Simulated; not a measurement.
# H6O4Li2, a composed functional: a self-consistent calculation at fixed positions

Program: an electronic-structure code (development build), plane waves with its own PAW datasets. The cell is a slab in vacuum. It was generated, and needn't be a real material.

## Input

Lengths are in Å, energies in eV and positions fractional. Keys for the starting density, mixing and convergence are left out.

```yaml
crystal:
  lattice:
    - [5.58802, 0.0, 0.0]
    - [0.245689, -7.107988, 0.0]
    - [0.0, 0.0, 18.49763919]
  atoms:
    - { symbol: H, position: [0.179231, 0.836144, 0.49618783] }
    - { symbol: H, position: [0.982283, 0.688417, 0.47050644] }
    - { symbol: H, position: [0.720277, 0.883438, 0.50312685] }
    - { symbol: H, position: [0.903789, 0.010993, 0.52930707] }
    - { symbol: O, position: [0.15893, 0.697889, 0.47107302] }
    - { symbol: O, position: [0.728012, 0.006635, 0.52073736] }
    - { symbol: Li, position: [0.290783, 0.458314, 0.51854395] }
    - { symbol: Li, position: [0.612589, 0.239389, 0.47459254] }
    - { symbol: H, position: [0.199783, 0.131453, 0.48391275] }
    - { symbol: H, position: [0.685549, 0.573406, 0.5176076] }
    - { symbol: O, position: [0.273382, 0.226677, 0.4595181] }
    - { symbol: O, position: [0.618698, 0.470532, 0.5404819] }
kpoints:
  mp_grid: { grid: [3, 3, 1], shift: [0.5, 0.5, 0.0] }
magnetization:
  spin_polarized: false
scf:
  occupations: { method: fermi_dirac }
  lower_state_search: "off"
hamiltonian:
  pseudopotentials: { kind: paw }
  xc:
    exchange: { pbe: { weight: 1.0, kappa: 1.096, mu: 0.2091 } }
    correlation: { pbe: { weight: 1.0, beta: 0.0483 } }
efield:
  axis: 3
  dipole_correction: true
  amplitude: 0.142
basis:
  ecutwfc: 420
```

## Result

- Free energy: -2783.2330 eV per cell, -231.9361 eV per atom (its zero depends on the PAW datasets)
- Energy extrapolated to zero smearing: -2783.2330 eV per cell
- Valence electrons: 36
- k-points at the start of the run: 5
- Spin: not polarised

Electrons near each atom are the smooth valence density's integral over a sphere (radii in Å: H 0.66, O 0.95, Li 1.40). The spheres may overlap, only waves up to 11 Å⁻¹ are summed, and the values aren't ionic charges.

| Atom | Electrons |
|---|---|
| H 1 | 0.78 |
| H 2 | 0.99 |
| H 3 | 1.14 |
| H 4 | 0.98 |
| O 5 | 5.84 |
| O 6 | 5.98 |
| Li 7 | 3.30 |
| Li 8 | 3.23 |
| H 9 | 1.20 |
| H 10 | 1.17 |
| O 11 | 5.84 |
| O 12 | 5.82 |

Long-wave Fourier components of the smooth valence density, as its integral over the cell times exp(-iG·r), in electrons:

| h k l | d, Å | Re | Im |
|---|---|---|---|
| 0 0 1 | 18.498 | -34.9 | -0.44 |
| 0 0 2 | 9.249 | 31.9 | 0.82 |
| 0 1 0 | 7.108 | -2.12 | -3.41 |
| 0 1 1 | 6.635 | 1.47 | 2.30 |
| 0 1 -1 | 6.635 | 2.43 | 4.13 |
| 0 0 3 | 6.166 | -27.3 | -1.09 |
| 0 1 2 | 5.636 | -0.59 | -1.00 |
| 0 1 -2 | 5.636 | -2.35 | -4.34 |
| 1 0 0 | 5.585 | -3.95 | -1.24 |
| 1 0 1 | 5.346 | -0.16 | -0.32 |
| 1 0 -1 | 5.346 | 7.71 | 2.61 |
| 1 0 2 | 4.781 | 4.09 | 1.88 |
| 1 0 -2 | 4.781 | -10.7 | -3.63 |
| 0 1 3 | 4.658 | -0.36 | -0.28 |

This state isn't known to be the ground state.
